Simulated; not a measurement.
# NiP4Si3, PBE +U: a self-consistent calculation at fixed positions

Program: an electronic-structure code (development build), plane waves with its own PAW datasets. The cell is a crystal's, with a point defect. It was generated, and needn't be a real material.

## Input

Lengths are in Å, energies in eV and positions fractional. Keys for the starting density, mixing and convergence are left out.

```yaml
crystal:
  lattice:
    - [0.212474, 5.311078, -0.10811]
    - [5.120103, 0.212474, 0.078303]
    - [2.587755, 2.870204, -5.21822]
  atoms:
    - { symbol: Ni, position: [0.014874, 0.009121, 0.979601], spin: 2.0 }
    - { symbol: P, position: [0.498569, 0.486256, 0.021844] }
    - { symbol: P, position: [0.652134, 0.09919, 0.252674] }
    - { symbol: P, position: [0.871933, 0.91463, 0.737339] }
    - { symbol: P, position: [0.172536, 0.6128, 0.246] }
    - { symbol: Si, position: [0.363187, 0.381879, 0.745568] }
    - { symbol: Si, position: [0.23134, 0.746784, 0.475737] }
    - { symbol: Si, position: [0.714255, 0.262687, 0.545601] }
kpoints:
  mp_grid: { grid: [4, 4, 4], shift: [0.5, 0.5, 0.5] }
magnetization:
  spin_polarized: true
scf:
  occupations: { method: fermi_dirac, width: 0.1283 }
  lower_state_search: "off"
hamiltonian:
  pseudopotentials: { kind: paw }
  xc: pbe
  hubbard:
    projectors: all-electron-ortho-atomic
    sites: [{ species: Ni, l: d, u_eff: 3.92 }]
total_charge: 1
basis:
  ecutwfc: 420
```

## Result

- Free energy: -10773.6115 eV per cell, -1346.7014 eV per atom (its zero depends on the PAW datasets)
- Energy extrapolated to zero smearing: -10773.5296 eV per cell
- Valence electrons: 49
- k-points at the start of the run: 32
- Spin: collinear, with every site's spin moment under 0.01 μB

Electrons near each atom are the smooth valence density's integral over a sphere (radii in Å: Ni 1.38, P 1.39, Si 1.40). The spheres may overlap, only waves up to 11 Å⁻¹ are summed, and the values aren't ionic charges.

| Atom | Electrons |
|---|---|
| Ni 1 | 17.99 |
| P 2 | 4.86 |
| P 3 | 4.64 |
| P 4 | 4.76 |
| P 5 | 5.15 |
| Si 6 | 3.83 |
| Si 7 | 3.77 |
| Si 8 | 3.83 |

Eigenvalues of the Hubbard occupation matrices (spin up; spin down):

- Ni 1 3d: 0.84 0.87 0.91 0.93 0.94; 0.84 0.87 0.91 0.93 0.94

Long-wave Fourier components of the smooth valence density, as its integral over the cell times exp(-iG·r), in electrons:

| h k l | d, Å | Re | Im |
|---|---|---|---|
| 0 0 1 | 5.198 | 14.3 | 1.06 |
| 1 0 1 | 4.802 | 11.2 | 1.68 |
| 0 1 0 | 4.644 | 13.7 | -0.94 |
| 1 0 0 | 4.637 | 12.8 | -1.28 |
| 0 1 1 | 4.524 | 13.8 | 2.06 |
| 1 1 1 | 3.836 | 15.0 | -1.05 |
| 1 -1 0 | 3.533 | 13.4 | 1.13 |
| 1 1 2 | 3.096 | 17.3 | -5.71 |
| 1 1 0 | 3.077 | 18.6 | 5.10 |
| 1 -1 1 | 2.994 | 17.8 | 7.18 |
| 1 0 2 | 2.958 | 12.3 | 2.23 |
| 0 1 -1 | 2.912 | 11.2 | -3.52 |
| 1 -1 -1 | 2.854 | 15.5 | -6.93 |
| 1 0 -1 | 2.844 | 12.6 | -3.66 |

This state isn't known to be the ground state.
